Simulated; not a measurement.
# O6Ti2B2, r2SCAN +U: a self-consistent calculation at fixed positions

Program: an electronic-structure code (development build), plane waves with its own PAW datasets. The cell is strained, with displaced atoms. It was generated, and needn't be a real material.

## Input

Lengths are in Å, energies in eV and positions fractional. Keys for the starting density, mixing and convergence are left out.

```yaml
crystal:
  lattice:
    - [2.244513, 3.901676, -0.030801]
    - [-2.36892, 3.973502, 0.025065]
    - [-0.018113, -2.628588, 4.855979]
  atoms:
    - { symbol: O, position: [0.942798, 0.255267, 0.746206], spin: 0.0 }
    - { symbol: O, position: [0.543507, 0.968813, 0.743744], spin: 0.0 }
    - { symbol: O, position: [0.240193, 0.546929, 0.745233], spin: 0.0 }
    - { symbol: O, position: [0.044468, 0.764407, 0.254175], spin: 0.0 }
    - { symbol: O, position: [0.453177, 0.052125, 0.255065], spin: 0.0 }
    - { symbol: O, position: [0.763678, 0.452753, 0.26109], spin: 0.0 }
    - { symbol: Ti, position: [0.99651, 0.990428, 0.990065], spin: 1.0 }
    - { symbol: Ti, position: [0.504608, 0.49138, 0.492385], spin: 1.0 }
    - { symbol: B, position: [0.254145, 0.239467, 0.748241], spin: 0.0 }
    - { symbol: B, position: [0.762683, 0.739037, 0.255877], spin: 0.0 }
kpoints:
  mp_grid: { grid: [5, 5, 4], shift: [0.0, 0.5, 0.5] }
magnetization:
  spin_polarized: true
scf:
  occupations: { method: gaussian, width: 0.2035 }
hamiltonian:
  pseudopotentials: { kind: paw }
  xc: r2scan
  hubbard:
    projectors: all-electron-ortho-atomic
    sites:
      - { species: Ti, l: d, u_eff: 2.66 }
      - { species: O, l: p, u_eff: 0.0 }
    v: [{ species: [Ti, O], l: [d, p], v: 0.81, r_cut: 2.332 }]
basis:
  ecutwfc: 500
```

## Result

- Free energy: -8744.0916 eV per cell, -874.4092 eV per atom (its zero depends on the PAW datasets)
- Energy extrapolated to zero smearing: -8744.0916 eV per cell
- Valence electrons: 66
- k-points at the start of the run: 50
- Spin: collinear
- Total spin moment of the cell: about 2.0 μB

Electrons near each atom are the smooth valence density's integral over a sphere (radii in Å: O 0.95, Ti 1.40, B 1.15). The spheres may overlap, only waves up to 11 Å⁻¹ are summed, and the values aren't ionic charges. The spin moments are the program's own, from other spheres that don't overlap.

| Atom | Electrons | Spin moment, μB |
|---|---|---|
| O 1 | 6.02 | 0.00 |
| O 2 | 6.07 | -0.01 |
| O 3 | 5.97 | -0.01 |
| O 4 | 6.04 | 0.00 |
| O 5 | 5.95 | -0.01 |
| O 6 | 6.02 | 0.00 |
| Ti 7 | 11.53 | 0.70 |
| Ti 8 | 11.55 | 0.71 |
| B 9 | 5.69 | 0.00 |
| B 10 | 5.48 | 0.01 |

Long-wave Fourier components of the smooth valence density, as its integral over the cell times exp(-iG·r), in electrons:

| h k l | d, Å | Re | Im |
|---|---|---|---|
| 0 0 1 | 4.853 | -1.31 | 0.15 |
| 0 1 0 | 3.908 | 0.36 | -0.65 |
| 1 1 -1 | 3.802 | 0.70 | 0.59 |
| 1 0 0 | 3.769 | 0.76 | 0.68 |
| 0 1 -1 | 3.498 | 8.96 | 0.34 |
| 1 0 -1 | 3.487 | 9.16 | -0.76 |
| 1 1 0 | 3.459 | 8.77 | 1.27 |
| 0 1 1 | 2.730 | 19.2 | 1.29 |
| 1 1 -2 | 2.675 | 18.3 | -1.24 |
| 1 0 1 | 2.640 | 18.3 | 0.14 |
| 0 0 2 | 2.426 | -12.7 | 1.66 |
| 1 0 -2 | 2.363 | -0.04 | -0.14 |
| 1 1 1 | 2.339 | -0.14 | 0.48 |
| 0 1 -2 | 2.339 | -0.26 | 0.68 |

This state isn't known to be the ground state.
